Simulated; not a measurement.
# Zr4Ga6, PBE: a self-consistent calculation at fixed positions

Program: an electronic-structure code (development build), plane waves with its own PAW datasets. The cell is a slab in vacuum. It was generated, and needn't be a real material.

## Input

Lengths are in Å, energies in eV and positions fractional. Keys for the starting density, mixing and convergence are left out.

```yaml
crystal:
  lattice:
    - [7.434717, 0.0, 0.0]
    - [1.108492, -5.532928, 0.0]
    - [0.0, 0.0, 12.986976]
  atoms:
    - { symbol: Zr, position: [0.149176, 0.468859, 0.076913] }
    - { symbol: Zr, position: [0.065638, 0.999334, 0.232513] }
    - { symbol: Zr, position: [0.652664, 0.356091, 0.109803] }
    - { symbol: Zr, position: [0.456531, 0.856428, 0.004064] }
    - { symbol: Ga, position: [0.214324, 0.429096, 0.325985] }
    - { symbol: Ga, position: [0.67566, 0.833473, 0.247423] }
    - { symbol: Ga, position: [0.35769, 0.694088, 0.235538] }
    - { symbol: Ga, position: [0.807688, 0.748752, 0.089002] }
    - { symbol: Ga, position: [0.87497, 0.573106, 0.265771] }
    - { symbol: Ga, position: [0.358798, 0.192686, 0.205446] }
kpoints:
  mp_grid: { grid: [3, 3, 1], shift: [0.0, 0.0, 0.0] }
magnetization:
  spin_polarized: false
scf:
  occupations: { method: fermi_dirac, width: 0.1093 }
  lower_state_search: "off"
hamiltonian:
  pseudopotentials: { kind: paw }
  xc: pbe
basis:
  ecutwfc: 420
```

## Result

- Free energy: -39424.7627 eV per cell, -3942.4763 eV per atom (its zero depends on the PAW datasets)
- Energy extrapolated to zero smearing: -39424.5615 eV per cell
- Valence electrons: 126
- k-points at the start of the run: 5
- Spin: not polarised

Electrons near each atom are the smooth valence density's integral over a sphere (radii in Å: Zr 1.40, Ga 1.40). The spheres may overlap, only waves up to 11 Å⁻¹ are summed, and the values aren't ionic charges.

| Atom | Electrons |
|---|---|
| Zr 1 | 9.91 |
| Zr 2 | 9.97 |
| Zr 3 | 9.84 |
| Zr 4 | 9.79 |
| Ga 5 | 12.21 |
| Ga 6 | 12.68 |
| Ga 7 | 12.27 |
| Ga 8 | 12.35 |
| Ga 9 | 12.67 |
| Ga 10 | 12.42 |

Long-wave Fourier components of the smooth valence density, as its integral over the cell times exp(-iG·r), in electrons:

| h k l | d, Å | Re | Im |
|---|---|---|---|
| 0 0 1 | 12.987 | 40.2 | -92.6 |
| 1 0 0 | 7.290 | -5.35 | -6.69 |
| 0 0 2 | 6.494 | -38.9 | -28.7 |
| 1 0 1 | 6.357 | -15.1 | 5.96 |
| 1 0 -1 | 6.357 | -2.79 | 7.57 |
| 0 1 0 | 5.533 | -14.9 | 19.7 |
| 0 1 1 | 5.090 | 12.6 | 21.6 |
| 0 1 -1 | 5.090 | -10.9 | -2.48 |
| 1 1 0 | 4.894 | -31.9 | 3.63 |
| 1 0 2 | 4.849 | 6.84 | 12.1 |
| 1 0 -2 | 4.849 | -15.0 | 2.95 |
| 1 1 1 | 4.580 | -2.64 | 19.1 |
| 1 1 -1 | 4.580 | -13.2 | -25.3 |
| 0 0 3 | 4.329 | 3.59 | 20.6 |

This state isn't known to be the ground state.
